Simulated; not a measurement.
# Br8Pb4Cl, PBE: a self-consistent calculation at fixed positions

Program: an electronic-structure code (development build), plane waves with its own PAW datasets. The cell is a crystal's, with a point defect. It was generated, and needn't be a real material.

## Input

Lengths are in Å, energies in eV and positions fractional. Keys for the starting density, mixing and convergence are left out.

```yaml
crystal:
  lattice:
    - [8.010794, -0.035197, 0.003312]
    - [-0.041665, 9.482339, -0.14852]
    - [0.001945, -0.073667, 4.651776]
  atoms:
    - { symbol: Br, position: [0.857963, 0.066462, 0.220732] }
    - { symbol: Br, position: [0.131891, 0.945141, 0.716076] }
    - { symbol: Br, position: [0.365947, 0.436344, 0.264831] }
    - { symbol: Br, position: [0.655805, 0.592327, 0.726809] }
    - { symbol: Br, position: [0.492395, 0.831059, 0.292332] }
    - { symbol: Br, position: [0.556417, 0.180836, 0.777543] }
    - { symbol: Br, position: [0.974806, 0.648264, 0.250197] }
    - { symbol: Br, position: [0.026245, 0.349132, 0.722417] }
    - { symbol: Pb, position: [0.279356, 0.074153, 0.30142] }
    - { symbol: Pb, position: [0.733924, 0.923048, 0.753494] }
    - { symbol: Pb, position: [0.756089, 0.41972, 0.251726] }
    - { symbol: Pb, position: [0.237376, 0.599134, 0.755437] }
    - { symbol: Cl, position: [0.10001, 0.282572, 0.189613] }
kpoints:
  mp_grid: { grid: [3, 2, 4], shift: [0.0, 0.0, 0.0] }
magnetization:
  spin_polarized: true
scf:
  occupations: { method: fermi_dirac }
hamiltonian:
  pseudopotentials: { kind: paw }
  xc: pbe
total_charge: 1
basis:
  ecutwfc: 420
```

## Result

- Free energy: -70983.3760 eV per cell, -5460.2597 eV per atom (its zero depends on the PAW datasets)
- Energy extrapolated to zero smearing: -70983.2928 eV per cell
- Valence electrons: 118
- k-points at the start of the run: 14
- Spin: collinear, with every site's spin moment under 0.01 μB

Electrons near each atom are the smooth valence density's integral over a sphere (radii in Å: Br 1.40, Pb 1.40, Cl 1.28). The spheres may overlap, only waves up to 11 Å⁻¹ are summed, and the values aren't ionic charges.

| Atom | Electrons |
|---|---|
| Br 1 | 6.10 |
| Br 2 | 6.11 |
| Br 3 | 6.07 |
| Br 4 | 6.06 |
| Br 5 | 6.05 |
| Br 6 | 6.03 |
| Br 7 | 6.06 |
| Br 8 | 6.07 |
| Pb 9 | 11.92 |
| Pb 10 | 11.83 |
| Pb 11 | 11.82 |
| Pb 12 | 11.76 |
| Cl 13 | 6.30 |

Long-wave Fourier components of the smooth valence density, as its integral over the cell times exp(-iG·r), in electrons:

| h k l | d, Å | Re | Im |
|---|---|---|---|
| 0 1 0 | 9.479 | -1.17 | -4.49 |
| 1 0 0 | 8.011 | 3.59 | -0.83 |
| 1 -1 0 | 6.145 | -1.66 | 5.10 |
| 1 1 0 | 6.092 | -5.58 | -3.64 |
| 0 2 0 | 4.739 | 19.9 | -0.07 |
| 0 0 1 | 4.650 | -3.46 | -4.45 |
| 0 1 -1 | 4.228 | 13.8 | -4.33 |
| 0 1 1 | 4.124 | -17.9 | 0.25 |
| 1 -2 0 | 4.095 | 17.3 | 1.53 |
| 1 2 0 | 4.063 | -19.5 | 3.46 |
| 1 0 1 | 4.023 | -0.41 | 1.40 |
| 1 0 -1 | 4.021 | 4.75 | 4.99 |
| 2 0 0 | 4.005 | -23.0 | -5.85 |
| 1 -1 1 | 3.746 | -18.4 | 2.44 |

This state isn't known to be the ground state.
